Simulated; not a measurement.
# Ca6O, a composed functional: a self-consistent calculation at fixed positions

Program: an electronic-structure code (development build), plane waves with its own PAW datasets. The cell is a known structure type with other elements put in, then strained and with its atoms displaced. It was generated, and needn't be a real material.

## Input

Lengths are in Å, energies in eV and positions fractional. Keys for the starting density, mixing and convergence are left out.

```yaml
crystal:
  lattice:
    - [0.024673, 4.547539, -0.017938]
    - [4.804482, 0.024673, 0.058637]
    - [2.312135, 2.317445, -8.287213]
  atoms:
    - { symbol: Ca, position: [0.530597, 0.998721, 0.978223] }
    - { symbol: Ca, position: [0.996038, 0.526677, 0.984039] }
    - { symbol: Ca, position: [0.272729, 0.295223, 0.383042] }
    - { symbol: Ca, position: [0.647234, 0.677828, 0.648188] }
    - { symbol: O, position: [0.537992, 0.512296, 0.98933] }
    - { symbol: Ca, position: [0.081178, 0.158466, 0.722571] }
    - { symbol: Ca, position: [0.861244, 0.883535, 0.280211] }
kpoints:
  mp_grid: { grid: [4, 4, 2], shift: [0.0, 0.5, 0.0] }
magnetization:
  spin_polarized: false
scf:
  occupations: { method: fermi_dirac }
  lower_state_search: "off"
hamiltonian:
  pseudopotentials: { kind: paw }
  xc: { exchange: r2scan, correlation: pbe }
total_charge: -1
basis:
  ecutwfc: 500
```

## Result

- Free energy: -11489.1380 eV per cell, -1641.3054 eV per atom (its zero depends on the PAW datasets)
- Energy extrapolated to zero smearing: -11489.0530 eV per cell
- Valence electrons: 67
- k-points at the start of the run: 16
- Spin: not polarised

Electrons near each atom are the smooth valence density's integral over a sphere (radii in Å: Ca 1.40, O 0.95). The spheres may overlap, only waves up to 11 Å⁻¹ are summed, and the values aren't ionic charges.

| Atom | Electrons |
|---|---|
| Ca 1 | 8.66 |
| Ca 2 | 8.80 |
| Ca 3 | 8.49 |
| Ca 4 | 8.51 |
| O 5 | 5.69 |
| Ca 6 | 8.67 |
| Ca 7 | 8.54 |

Long-wave Fourier components of the smooth valence density, as its integral over the cell times exp(-iG·r), in electrons:

| h k l | d, Å | Re | Im |
|---|---|---|---|
| 0 0 1 | 8.306 | 8.44 | 3.76 |
| 0 1 0 | 4.645 | -0.97 | 0.02 |
| 0 1 1 | 4.584 | -2.78 | 0.45 |
| 1 0 1 | 4.395 | -4.27 | 2.50 |
| 1 0 0 | 4.377 | 0.64 | 3.42 |
| 0 0 2 | 4.153 | 4.58 | 4.45 |
| 0 1 -1 | 3.673 | -3.96 | 5.12 |
| 0 1 2 | 3.585 | -4.07 | 1.53 |
| 1 0 2 | 3.528 | -4.64 | 0.21 |
| 1 0 -1 | 3.501 | -2.64 | 5.25 |
| 1 1 1 | 3.320 | 15.6 | 2.52 |
| 1 -1 0 | 3.285 | 15.5 | 4.72 |
| 1 1 0 | 3.095 | -14.2 | -2.31 |
| 1 -1 1 | 3.078 | -17.7 | -3.37 |

This state isn't known to be the ground state.
